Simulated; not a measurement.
# GdNi3, PBE: a self-consistent calculation at fixed positions

Program: an electronic-structure code (development build), plane waves with its own PAW datasets. The cell is a known structure type with other elements put in, then strained and with its atoms displaced. It was generated, and needn't be a real material.

## Input

Lengths are in Å, energies in eV and positions fractional. Keys for the starting density, mixing and convergence are left out.

```yaml
crystal:
  lattice:
    - [4.115384, 0.127999, -0.012009]
    - [0.127999, 4.092615, -0.07099]
    - [-0.012009, -0.07099, 3.998289]
  atoms:
    - { symbol: Gd, position: [0.957346, 0.031367, 0.979084] }
    - { symbol: Ni, position: [0.037421, 0.507526, 0.485415] }
    - { symbol: Ni, position: [0.522893, 0.972449, 0.508645] }
    - { symbol: Ni, position: [0.534219, 0.488077, 0.996697] }
kpoints:
  mp_grid: { grid: [5, 5, 5], shift: [0.5, 0.5, 0.5] }
magnetization:
  spin_polarized: false
scf:
  occupations: { method: fermi_dirac }
  lower_state_search: "off"
hamiltonian:
  pseudopotentials: { kind: paw }
  xc: pbe
basis:
  ecutwfc: 420
```

## Result

- Free energy: -26844.2260 eV per cell, -6711.0565 eV per atom (its zero depends on the PAW datasets)
- Energy extrapolated to zero smearing: -26843.7576 eV per cell
- Valence electrons: 72
- k-points at the start of the run: 63
- Spin: not polarised

Electrons near each atom are the smooth valence density's integral over a sphere (radii in Å: Gd 1.40, Ni 1.38). The spheres may overlap, only waves up to 11 Å⁻¹ are summed, and the values aren't ionic charges.

| Atom | Electrons |
|---|---|
| Gd 1 | 16.04 |
| Ni 2 | 17.31 |
| Ni 3 | 17.35 |
| Ni 4 | 17.35 |

Long-wave Fourier components of the smooth valence density, as its integral over the cell times exp(-iG·r), in electrons:

| h k l | d, Å | Re | Im |
|---|---|---|---|
| 1 0 0 | 4.109 | -2.65 | 5.42 |
| 0 1 0 | 4.085 | -2.71 | -0.36 |
| 0 0 1 | 3.996 | -2.38 | 1.45 |
| 1 1 0 | 2.991 | -2.72 | 2.25 |
| 0 1 -1 | 2.908 | -3.48 | -8.93 |
| 1 0 -1 | 2.871 | -2.26 | 7.59 |
| 1 0 1 | 2.859 | -3.87 | 5.76 |
| 1 -1 0 | 2.811 | -3.96 | 7.23 |
| 0 1 1 | 2.808 | -3.13 | -2.88 |
| 1 1 -1 | 2.429 | 43.7 | -5.85 |
| 1 1 1 | 2.363 | 43.3 | -2.32 |
| 1 -1 1 | 2.322 | 40.5 | -3.99 |
| 1 -1 -1 | 2.277 | 40.6 | -7.16 |
| 2 0 0 | 2.055 | 35.4 | -8.90 |

This state isn't known to be the ground state.
